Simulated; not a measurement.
# In2Co3S2, r2SCAN: a self-consistent calculation at fixed positions

Program: an electronic-structure code (development build), plane waves with its own PAW datasets. The cell is a slab in vacuum. It was generated, and needn't be a real material.

## Input

Lengths are in Å, energies in eV and positions fractional. Keys for the starting density, mixing and convergence are left out.

```yaml
crystal:
  lattice:
    - [5.106023, 0.0, 0.0]
    - [-2.612162, 4.730393, 0.0]
    - [0.0, 0.0, 12.295543]
  atoms:
    - { symbol: In, position: [0.195767, 0.759938, 0.261012] }
    - { symbol: Co, position: [0.067796, 0.42737, 0.059474], spin: 3.0 }
    - { symbol: Co, position: [0.55503, 0.959117, 0.062611], spin: 3.0 }
    - { symbol: Co, position: [0.050082, 0.940342, 0.065848], spin: 3.0 }
    - { symbol: S, position: [0.890114, 0.105322, 0.187098] }
    - { symbol: S, position: [0.540413, 0.443644, 0.314687] }
    - { symbol: In, position: [0.561474, 0.448303, 0.066873] }
kpoints:
  mp_grid: { grid: [4, 4, 1], shift: [0.0, 0.0, 0.0] }
magnetization:
  spin_polarized: true
scf:
  occupations: { method: fermi_dirac, width: 0.0252 }
hamiltonian:
  pseudopotentials: { kind: paw }
  xc: r2scan
basis:
  ecutwfc: 500
```

## Result

- Free energy: -28427.1076 eV per cell, -4061.0154 eV per atom (its zero depends on the PAW datasets)
- Energy extrapolated to zero smearing: -28427.1072 eV per cell
- Valence electrons: 89
- k-points at the start of the run: 10
- Spin: collinear
- Total spin moment of the cell: about 5.0 μB

Electrons near each atom are the smooth valence density's integral over a sphere (radii in Å: In 1.40, Co 1.39, S 1.32). The spheres may overlap, only waves up to 11 Å⁻¹ are summed, and the values aren't ionic charges. The spin moments are the program's own, from other spheres that don't overlap.

| Atom | Electrons | Spin moment, μB |
|---|---|---|
| In 1 | 11.14 | -0.01 |
| Co 2 | 16.66 | 1.66 |
| Co 3 | 16.64 | 1.88 |
| Co 4 | 16.76 | 1.68 |
| S 5 | 5.65 | 0.04 |
| S 6 | 5.02 | -0.07 |
| In 7 | 11.60 | -0.06 |

Long-wave Fourier components of the smooth valence density, as its integral over the cell times exp(-iG·r), in electrons:

| h k l | d, Å | Re | Im |
|---|---|---|---|
| 0 0 1 | 12.296 | 56.5 | -47.2 |
| 0 0 2 | 6.148 | 22.7 | -40.0 |
| 0 1 0 | 4.730 | 5.07 | 5.25 |
| 1 -1 0 | 4.517 | -7.14 | 1.62 |
| 1 0 0 | 4.470 | 6.71 | -7.39 |
| 0 1 1 | 4.415 | 13.4 | -3.77 |
| 0 1 -1 | 4.415 | 1.59 | 0.74 |
| 1 -1 1 | 4.240 | -4.42 | 11.7 |
| 1 -1 -1 | 4.240 | -1.81 | 1.11 |
| 1 0 1 | 4.201 | 0.45 | -4.63 |
| 1 0 -1 | 4.201 | 12.9 | 3.10 |
| 0 0 3 | 4.098 | 21.0 | -36.8 |
| 0 1 2 | 3.749 | 1.33 | -15.4 |
| 0 1 -2 | 3.749 | 4.99 | 1.70 |

This state isn't known to be the ground state.
